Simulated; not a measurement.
# SrBa2OsO6, PBE: a self-consistent calculation at fixed positions

Program: an electronic-structure code (development build), plane waves with its own PAW datasets. The cell is a known structure type with other elements put in, then strained and with its atoms displaced. It was generated, and needn't be a real material.

## Input

Lengths are in Å, energies in eV and positions fractional. Keys for the starting density, mixing and convergence are left out.

```yaml
crystal:
  lattice:
    - [-0.009808, 4.157073, 4.156727]
    - [4.162653, -0.00881, 4.155729]
    - [4.151178, 4.1446, 0.002665]
  atoms:
    - { symbol: Sr, position: [0.479293, 0.511152, 0.495289] }
    - { symbol: Ba, position: [0.267028, 0.238674, 0.252816] }
    - { symbol: Ba, position: [0.774656, 0.717827, 0.744457] }
    - { symbol: Os, position: [0.007932, 0.99246, 0.010294] }
    - { symbol: O, position: [0.806791, 0.24401, 0.20362] }
    - { symbol: O, position: [0.24281, 0.770731, 0.220415] }
    - { symbol: O, position: [0.255409, 0.78655, 0.726017] }
    - { symbol: O, position: [0.79333, 0.238179, 0.752683] }
    - { symbol: O, position: [0.207764, 0.227561, 0.754516] }
    - { symbol: O, position: [0.80453, 0.770304, 0.233379] }
kpoints:
  mp_grid: { grid: [4, 4, 4], shift: [0.5, 0.5, 0.0] }
magnetization:
  spin_polarized: false
scf:
  occupations: { method: fermi_dirac }
  lower_state_search: "off"
hamiltonian:
  pseudopotentials: { kind: paw }
  xc: pbe
basis:
  ecutwfc: 420
```

## Result

- Free energy: -30237.7725 eV per cell, -3023.7773 eV per atom (its zero depends on the PAW datasets)
- Energy extrapolated to zero smearing: -30237.6689 eV per cell
- Valence electrons: 82
- k-points at the start of the run: 32
- Spin: not polarised

Electrons near each atom are the smooth valence density's integral over a sphere (radii in Å: Sr 1.40, Ba 1.40, Os 1.40, O 0.95). The spheres may overlap, only waves up to 11 Å⁻¹ are summed, and the values aren't ionic charges.

| Atom | Electrons |
|---|---|
| Sr 1 | 8.60 |
| Ba 2 | 7.39 |
| Ba 3 | 7.40 |
| Os 4 | 16.40 |
| O 5 | 5.75 |
| O 6 | 5.81 |
| O 7 | 5.71 |
| O 8 | 5.70 |
| O 9 | 5.81 |
| O 10 | 5.81 |

Long-wave Fourier components of the smooth valence density, as its integral over the cell times exp(-iG·r), in electrons:

| h k l | d, Å | Re | Im |
|---|---|---|---|
| 1 0 0 | 4.809 | 12.2 | -2.26 |
| 0 1 0 | 4.808 | 8.34 | 0.75 |
| 1 1 1 | 4.794 | 12.1 | -1.49 |
| 0 0 1 | 4.790 | 7.31 | -0.57 |
| 0 1 1 | 4.162 | 17.8 | -2.26 |
| 1 0 1 | 4.155 | 17.3 | 1.64 |
| 1 1 0 | 4.155 | 18.0 | -3.94 |
| 1 -1 0 | 2.948 | 11.1 | -0.49 |
| 1 2 1 | 2.941 | 12.1 | 1.53 |
| 1 0 -1 | 2.940 | 12.3 | 2.10 |
| 2 1 1 | 2.939 | 12.8 | -1.44 |
| 0 1 -1 | 2.937 | 10.8 | -0.18 |
| 1 1 2 | 2.933 | 10.7 | -1.63 |
| 0 2 1 | 2.513 | 4.01 | 0.79 |

This state isn't known to be the ground state.
